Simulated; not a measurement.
# Fe2Cl2O2, PBE: a self-consistent calculation at fixed positions

Program: an electronic-structure code (development build), plane waves with its own PAW datasets. The cell matches entry 1010645 of the Crystallography Open Database, at 0.980 times its volume per atom.

## Input

Lengths are in Å, energies in eV and positions fractional. Keys for the starting density, mixing and convergence are left out.

```yaml
crystal:
  lattice:
    - [3.72439373, 0.0, 0.0]
    - [0.0, 7.59776321, 0.0]
    - [0.0, 0.0, 3.27746648]
  atoms:
    - { symbol: Fe, position: [0.0, 0.097, 0.5] }
    - { symbol: Fe, position: [0.5, 0.903, 0.0] }
    - { symbol: Cl, position: [0.0, 0.305, 0.0] }
    - { symbol: Cl, position: [0.5, 0.695, 0.5] }
    - { symbol: O, position: [0.0, 0.917, 0.0] }
    - { symbol: O, position: [0.5, 0.083, 0.5] }
kpoints:
  mp_grid: { grid: [5, 3, 6], shift: [0.0, 0.5, 0.5] }
magnetization:
  spin_polarized: true
scf:
  occupations: { method: cold, width: 0.0146 }
hamiltonian:
  pseudopotentials: { kind: paw }
  xc: pbe
basis:
  ecutwfc: 420
```

## Result

- Free energy: -12255.0234 eV per cell, -2042.5039 eV per atom (its zero depends on the PAW datasets)
- Energy extrapolated to zero smearing: -12255.0235 eV per cell
- Valence electrons: 58
- k-points at the start of the run: 45 (the crystal's symmetry wasn't imposed)
- Spin: collinear
- Total spin moment of the cell: about 0.0 μB

Electrons near each atom are the smooth valence density's integral over a sphere (radii in Å: Fe 1.40, Cl 1.28, O 0.95). The spheres may overlap, only waves up to 11 Å⁻¹ are summed, and the values aren't ionic charges. The spin moments are the program's own, from other spheres that don't overlap.

| Atom | Electrons | Spin moment, μB |
|---|---|---|
| Fe 1 | 16.23 | 3.02 |
| Fe 2 | 16.22 | -3.02 |
| Cl 3 | 6.28 | 0.18 |
| Cl 4 | 6.28 | -0.18 |
| O 5 | 5.72 | -0.06 |
| O 6 | 5.72 | 0.06 |

Long-wave Fourier components of the smooth valence density, as its integral over the cell times exp(-iG·r), in electrons:

| h k l | d, Å | Re | Im |
|---|---|---|---|
| 0 1 0 | 7.598 | 30.1 | 0.00 |
| 0 2 0 | 3.799 | 6.55 | 0.00 |
| 1 1 0 | 3.344 | 0.00 | -16.4 |
| 1 -1 0 | 3.344 | 0.00 | 16.4 |
| 0 1 1 | 3.009 | 0.00 | 10.7 |
| 0 1 -1 | 3.009 | 0.00 | 10.7 |
| 1 2 0 | 2.659 | 0.00 | -9.12 |
| 1 -2 0 | 2.659 | 0.00 | 9.12 |
| 0 3 0 | 2.533 | -0.70 | 0.00 |
| 0 2 1 | 2.482 | 0.00 | 28.6 |
| 0 2 -1 | 2.482 | 0.00 | 28.6 |
| 1 0 1 | 2.460 | -7.31 | 0.00 |
| 1 0 -1 | 2.460 | -7.31 | 0.00 |
| 1 1 1 | 2.341 | -10.9 | 0.00 |

This state isn't known to be the ground state.
